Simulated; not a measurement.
# YBrCu2O6, PBE +U: a self-consistent calculation at fixed positions

Program: an electronic-structure code (development build), plane waves with its own PAW datasets. The cell is a crystal's, with a point defect. It was generated, and needn't be a real material.

## Input

Lengths are in Å, energies in eV and positions fractional. Keys for the starting density, mixing and convergence are left out.

```yaml
crystal:
  lattice:
    - [1.751444, 3.139115, -0.024407]
    - [-3.621451, 0.068447, -0.013081]
    - [0.040913, -0.111764, 11.8688]
  atoms:
    - { symbol: "Y", position: [0.98953, 0.961935, 0.007002] }
    - { symbol: Br, position: [0.959694, 0.99254, 0.481822] }
    - { symbol: Cu, position: [0.654016, 0.260349, 0.240885], spin: 1.0 }
    - { symbol: Cu, position: [0.351265, 0.623699, 0.756269], spin: 1.0 }
    - { symbol: O, position: [0.94993, 0.946857, 0.251666] }
    - { symbol: O, position: [0.091839, 0.045494, 0.743418] }
    - { symbol: O, position: [0.592478, 0.283811, 0.07911] }
    - { symbol: O, position: [0.343255, 0.693521, 0.574753] }
    - { symbol: O, position: [0.656859, 0.303442, 0.412425] }
    - { symbol: O, position: [0.317058, 0.692929, 0.896435] }
kpoints:
  mp_grid: { grid: [6, 6, 2], shift: [0.0, 0.5, 0.0] }
magnetization:
  spin_polarized: true
scf:
  occupations: { method: fermi_dirac, width: 0.01 }
hamiltonian:
  pseudopotentials: { kind: paw }
  xc: pbe
  hubbard:
    projectors: all-electron-ortho-atomic
    sites: [{ species: Cu, l: d, u_eff: 1.09 }]
basis:
  ecutwfc: 420
```

## Result

- Free energy: -23277.8848 eV per cell, -2327.7885 eV per atom (its zero depends on the PAW datasets)
- Energy extrapolated to zero smearing: -23277.8839 eV per cell
- Valence electrons: 92
- k-points at the start of the run: 36
- Spin: collinear
- Total spin moment of the cell: about 1.4 μB

Electrons near each atom are the smooth valence density's integral over a sphere (radii in Å: Y 1.40, Br 1.40, Cu 1.40, O 0.95). The spheres may overlap, only waves up to 11 Å⁻¹ are summed, and the values aren't ionic charges. The spin moments are the program's own, from other spheres that don't overlap.

| Atom | Electrons | Spin moment, μB |
|---|---|---|
| Y 1 | 8.95 | 0.00 |
| Br 2 | 5.77 | 0.02 |
| Cu 3 | 18.82 | 0.56 |
| Cu 4 | 19.30 | 0.02 |
| O 5 | 5.50 | 0.38 |
| O 6 | 5.46 | 0.07 |
| O 7 | 5.74 | 0.08 |
| O 8 | 5.36 | 0.08 |
| O 9 | 5.45 | 0.05 |
| O 10 | 5.73 | 0.01 |

Long-wave Fourier components of the smooth valence density, as its integral over the cell times exp(-iG·r), in electrons:

| h k l | d, Å | Re | Im |
|---|---|---|---|
| 0 0 1 | 11.867 | 4.91 | -0.83 |
| 0 0 2 | 5.934 | -21.8 | 0.64 |
| 0 0 3 | 3.956 | -2.61 | -2.54 |
| 0 1 0 | 3.196 | 0.06 | -3.02 |
| 1 0 0 | 3.171 | -11.3 | -1.35 |
| 0 1 -1 | 3.098 | 33.1 | 10.5 |
| 1 -1 0 | 3.094 | -6.75 | 2.51 |
| 1 0 -1 | 3.078 | -33.9 | -0.34 |
| 0 1 1 | 3.074 | -28.3 | -10.3 |
| 1 0 1 | 3.049 | 35.9 | -1.49 |
| 1 -1 -1 | 2.997 | 31.5 | -10.3 |
| 1 -1 1 | 2.991 | -27.1 | 4.91 |
| 0 0 4 | 2.967 | 34.7 | -0.72 |
| 0 1 -2 | 2.832 | 10.7 | 6.08 |

This state isn't known to be the ground state.
